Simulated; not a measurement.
# YSi2Pt2, PBE +U with spin-orbit coupling: a self-consistent calculation at fixed positions

Program: an electronic-structure code (development build), plane waves with its own PAW datasets. The cell matches entry 1538208 of the Crystallography Open Database, at 0.987 times its volume per atom.

## Input

Lengths are in Å, energies in eV and positions fractional. Keys for the starting density, mixing and convergence are left out.

```yaml
crystal:
  lattice:
    - [0.0, 4.141742, 0.0]
    - [4.141742, 0.0, 0.0]
    - [2.070871, 2.070871, -4.8845]
  atoms:
    - { symbol: "Y", position: [0.0, 0.0, 0.0] }
    - { symbol: Si, position: [0.375, 0.375, 0.25] }
    - { symbol: Si, position: [0.625, 0.625, 0.75] }
    - { symbol: Pt, position: [0.75, 0.25, 0.5] }
    - { symbol: Pt, position: [0.25, 0.75, 0.5] }
kpoints:
  mp_grid: { grid: [5, 5, 4], shift: [0.5, 0.5, 0.5] }
magnetization:
  noncollinear: true
  spin_orbit: true
scf:
  occupations: { method: fermi_dirac, width: 0.1429 }
hamiltonian:
  pseudopotentials: { kind: paw_fr }
  xc: pbe
  hubbard:
    projectors: all-electron-ortho-atomic
    sites: [{ species: Pt, l: d, u_eff: 3.88 }]
basis:
  ecutwfc: 420
```

## Result

- Free energy: -30238.0009 eV per cell, -6047.6002 eV per atom (its zero depends on the PAW datasets)
- Energy extrapolated to zero smearing: -30237.9222 eV per cell
- Valence electrons: 55
- k-points at the start of the run: 30
- Spin: spinor wavefunctions, with every site's spin moment under 0.01 μB

Electrons near each atom are the smooth valence density's integral over a sphere (radii in Å: Y 1.40, Si 1.40, Pt 1.40). The spheres may overlap, only waves up to 11 Å⁻¹ are summed, and the values aren't ionic charges.

| Atom | Electrons |
|---|---|
| Y 1 | 8.84 |
| Si 2 | 3.92 |
| Si 3 | 3.92 |
| Pt 4 | 17.42 |
| Pt 5 | 17.42 |

Eigenvalues of the Hubbard occupation matrices (spin and orbital together):

- Pt 4 5d: 0.89 0.89 0.90 0.90 0.90 0.90 0.94 0.94 0.94 0.94
- Pt 5 5d: 0.89 0.89 0.90 0.90 0.90 0.90 0.94 0.94 0.94 0.94

Long-wave Fourier components of the smooth valence density, as its integral over the cell times exp(-iG·r), in electrons:

| h k l | d, Å | Re | Im |
|---|---|---|---|
| 0 0 1 | 4.885 | -21.5 | 0.00 |
| 0 1 0 | 3.813 | 4.06 | 0.00 |
| 0 1 1 | 3.813 | 4.06 | 0.00 |
| 1 0 0 | 3.813 | 4.06 | 0.00 |
| 1 0 1 | 3.813 | 4.06 | 0.00 |
| 1 1 1 | 2.929 | -14.3 | 0.00 |
| 1 -1 0 | 2.929 | -14.3 | 0.00 |
| 0 1 2 | 2.560 | 5.05 | 0.00 |
| 0 1 -1 | 2.560 | 5.05 | 0.00 |
| 1 0 2 | 2.560 | 5.05 | 0.00 |
| 1 0 -1 | 2.560 | 5.05 | 0.00 |
| 1 1 0 | 2.512 | 22.1 | 0.00 |
| 1 1 2 | 2.512 | 22.1 | 0.00 |
| 1 -1 1 | 2.512 | 22.1 | 0.00 |

This state isn't known to be the ground state.
